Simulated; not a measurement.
# I4Ni2, r2SCAN: a self-consistent calculation at fixed positions

Program: an electronic-structure code (development build), plane waves with its own PAW datasets. The cell is a known structure type with other elements put in, then strained and with its atoms displaced. It was generated, and needn't be a real material.

## Input

Lengths are in Å, energies in eV and positions fractional. Keys for the starting density, mixing and convergence are left out.

```yaml
crystal:
  lattice:
    - [-0.000586, -0.020628, 6.128806]
    - [5.95848, -0.076529, -0.000592]
    - [2.908528, 5.641584, -3.08405]
  atoms:
    - { symbol: I, position: [0.108566, 0.114721, 0.215312] }
    - { symbol: I, position: [0.883476, 0.902102, 0.779108] }
    - { symbol: I, position: [0.394279, 0.353843, 0.772153] }
    - { symbol: I, position: [0.596795, 0.672732, 0.219959] }
    - { symbol: Ni, position: [0.205899, 0.008756, 0.987124] }
    - { symbol: Ni, position: [0.748045, 0.995654, 0.997902] }
kpoints:
  mp_grid: { grid: [4, 4, 3], shift: [0.5, 0.5, 0.0] }
magnetization:
  spin_polarized: false
scf:
  occupations: { method: gaussian, width: 0.2128 }
  lower_state_search: "off"
hamiltonian:
  pseudopotentials: { kind: paw }
  xc: r2scan
basis:
  ecutwfc: 500
```

## Result

- Free energy: -41801.7961 eV per cell, -6966.9660 eV per atom (its zero depends on the PAW datasets)
- Energy extrapolated to zero smearing: -41801.7013 eV per cell
- Valence electrons: 104
- k-points at the start of the run: 24
- Spin: not polarised

Electrons near each atom are the smooth valence density's integral over a sphere (radii in Å: I 1.40, Ni 1.38). The spheres may overlap, only waves up to 11 Å⁻¹ are summed, and the values aren't ionic charges.

| Atom | Electrons |
|---|---|
| I 1 | 15.26 |
| I 2 | 15.36 |
| I 3 | 15.13 |
| I 4 | 15.15 |
| Ni 5 | 18.20 |
| Ni 6 | 18.04 |

Long-wave Fourier components of the smooth valence density, as its integral over the cell times exp(-iG·r), in electrons:

| h k l | d, Å | Re | Im |
|---|---|---|---|
| 0 0 1 | 5.668 | 43.2 | 1.76 |
| 1 0 -1 | 5.407 | 5.15 | 0.43 |
| 1 0 0 | 5.376 | 2.97 | 0.50 |
| 0 1 0 | 5.329 | 39.3 | -0.36 |
| 0 1 1 | 5.219 | 40.6 | 0.28 |
| 1 -1 -1 | 4.272 | 5.28 | 0.39 |
| 1 1 0 | 4.271 | 6.10 | 0.32 |
| 1 1 -1 | 3.449 | 45.9 | -2.63 |
| 1 -1 0 | 3.434 | 48.1 | 4.86 |
| 1 -1 -2 | 3.390 | -39.2 | -2.04 |
| 1 1 1 | 3.374 | -38.9 | 1.51 |
| 0 1 -1 | 3.228 | 24.5 | -0.70 |
| 1 0 -2 | 3.226 | 4.54 | -0.09 |
| 1 0 1 | 3.207 | 3.97 | 0.96 |

This state isn't known to be the ground state.
